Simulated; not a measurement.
# F6MgPd, PBE: a self-consistent calculation at fixed positions

Program: an electronic-structure code (development build), plane waves with its own PAW datasets. The cell is disordered. It was generated, and needn't be a real material.

## Input

Lengths are in Å, energies in eV and positions fractional. Keys for the starting density, mixing and convergence are left out.

```yaml
crystal:
  lattice:
    - [4.243928, -0.384753, 0.088222]
    - [0.043671, 4.930585, 0.583012]
    - [-0.537449, 0.17656, 5.011019]
  atoms:
    - { symbol: F, position: [0.257529, 0.274057, 0.970417] }
    - { symbol: F, position: [0.957327, 0.694177, 0.067704] }
    - { symbol: F, position: [0.398976, 0.647362, 0.1465] }
    - { symbol: F, position: [0.546874, 0.998346, 0.993631] }
    - { symbol: F, position: [0.612077, 0.321333, 0.20736] }
    - { symbol: F, position: [0.830395, 0.294338, 0.893301] }
    - { symbol: Mg, position: [0.514216, 0.667723, 0.649032] }
    - { symbol: Pd, position: [0.08062, 0.155683, 0.492175] }
kpoints:
  mp_grid: { grid: [4, 4, 4], shift: [0.0, 0.5, 0.5] }
magnetization:
  spin_polarized: false
scf:
  occupations: { method: fermi_dirac }
  lower_state_search: "off"
hamiltonian:
  pseudopotentials: { kind: paw }
  xc: pbe
basis:
  ecutwfc: 420
```

## Result

- Free energy: -13729.9188 eV per cell, -1716.2399 eV per atom (its zero depends on the PAW datasets)
- Energy extrapolated to zero smearing: -13729.7797 eV per cell
- Valence electrons: 70
- k-points at the start of the run: 32
- Spin: not polarised

Electrons near each atom are the smooth valence density's integral over a sphere (radii in Å: F 0.96, Mg 1.40, Pd 1.40). The spheres may overlap, only waves up to 11 Å⁻¹ are summed, and the values aren't ionic charges.

| Atom | Electrons |
|---|---|
| F 1 | 6.53 |
| F 2 | 6.51 |
| F 3 | 6.50 |
| F 4 | 6.50 |
| F 5 | 6.53 |
| F 6 | 6.52 |
| Mg 7 | 8.40 |
| Pd 8 | 16.77 |

Long-wave Fourier components of the smooth valence density, as its integral over the cell times exp(-iG·r), in electrons:

| h k l | d, Å | Re | Im |
|---|---|---|---|
| 0 0 1 | 4.970 | 9.18 | -2.62 |
| 0 1 0 | 4.898 | -0.76 | -12.3 |
| 1 0 0 | 4.236 | -2.17 | -3.15 |
| 0 1 1 | 3.772 | -6.46 | 5.68 |
| 1 0 -1 | 3.356 | -7.63 | 5.45 |
| 1 -1 0 | 3.314 | 8.15 | 9.57 |
| 0 1 -1 | 3.261 | -5.44 | 1.51 |
| 1 0 1 | 3.107 | -9.84 | 6.26 |
| 1 1 0 | 3.104 | 4.26 | -14.4 |
| 1 -1 -1 | 2.985 | -9.04 | -10.3 |
| 1 1 1 | 2.675 | 0.86 | 13.4 |
| 1 1 -1 | 2.593 | -16.6 | 20.3 |
| 1 -1 1 | 2.575 | -23.2 | -6.07 |
| 0 0 2 | 2.485 | 15.9 | -8.92 |

This state isn't known to be the ground state.
